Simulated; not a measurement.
# PbH, HSE06: a self-consistent calculation at fixed positions

Program: an electronic-structure code (development build), plane waves with its own PAW datasets. The cell is a known structure type with other elements put in, at an estimated volume. It was generated, and needn't be a real material.

## Input

Lengths are in Å, energies in eV and positions fractional. Keys for the starting density, mixing and convergence are left out.

```yaml
crystal:
  lattice:
    - [0.0, 2.635009, 2.635009]
    - [2.635009, 0.0, 2.635009]
    - [2.635009, 2.635009, 0.0]
  atoms:
    - { symbol: Pb, position: [0.0, 0.0, 0.0] }
    - { symbol: H, position: [0.5, 0.5, 0.5] }
kpoints:
  mp_grid: { grid: [4, 4, 4], shift: [0, 0, 0] }
magnetization:
  spin_polarized: false
scf:
  occupations: { method: fermi_dirac, width: 0.0523 }
hamiltonian:
  pseudopotentials: { kind: paw }
  xc: hse06
basis:
  ecutwfc: 420
```

## Result

The hybrid ran on the mesh above. Its free energy and density were then corrected to a 6×6×6 mesh, by adding the change that a PBE run showed between the two meshes.

- Free energy: -11924.8561 eV per cell, -5962.4280 eV per atom (its zero depends on the PAW datasets)
- Valence electrons: 15
- k-points at the start of the run: 8
- Spin: not polarised

Electrons near each atom are the smooth valence density's integral over a sphere (radii in Å: Pb 1.40, H 0.66). The spheres may overlap, only waves up to 11 Å⁻¹ are summed, and the values aren't ionic charges.

| Atom | Electrons |
|---|---|
| Pb 1 | 11.88 |
| H 2 | 0.55 |

Long-wave Fourier components of the smooth valence density, as its integral over the cell times exp(-iG·r), in electrons:

| h k l | d, Å | Re | Im |
|---|---|---|---|
| 0 0 1 | 3.043 | 6.85 | 0.00 |
| 0 1 0 | 3.043 | 6.85 | 0.00 |
| 1 0 0 | 3.043 | 6.85 | 0.00 |
| 1 1 1 | 3.043 | 6.85 | 0.00 |
| 0 1 1 | 2.635 | 7.07 | 0.00 |
| 1 0 1 | 2.635 | 7.07 | 0.00 |
| 1 1 0 | 2.635 | 7.07 | 0.00 |
| 0 1 -1 | 1.863 | 4.12 | 0.00 |
| 1 0 -1 | 1.863 | 4.12 | 0.00 |
| 1 1 2 | 1.863 | 4.12 | 0.00 |
| 1 2 1 | 1.863 | 4.12 | 0.00 |
| 1 -1 0 | 1.863 | 4.12 | 0.00 |
| 2 1 1 | 1.863 | 4.12 | 0.00 |
| 1 2 2 | 1.589 | 2.42 | 0.00 |

This state isn't known to be the ground state.
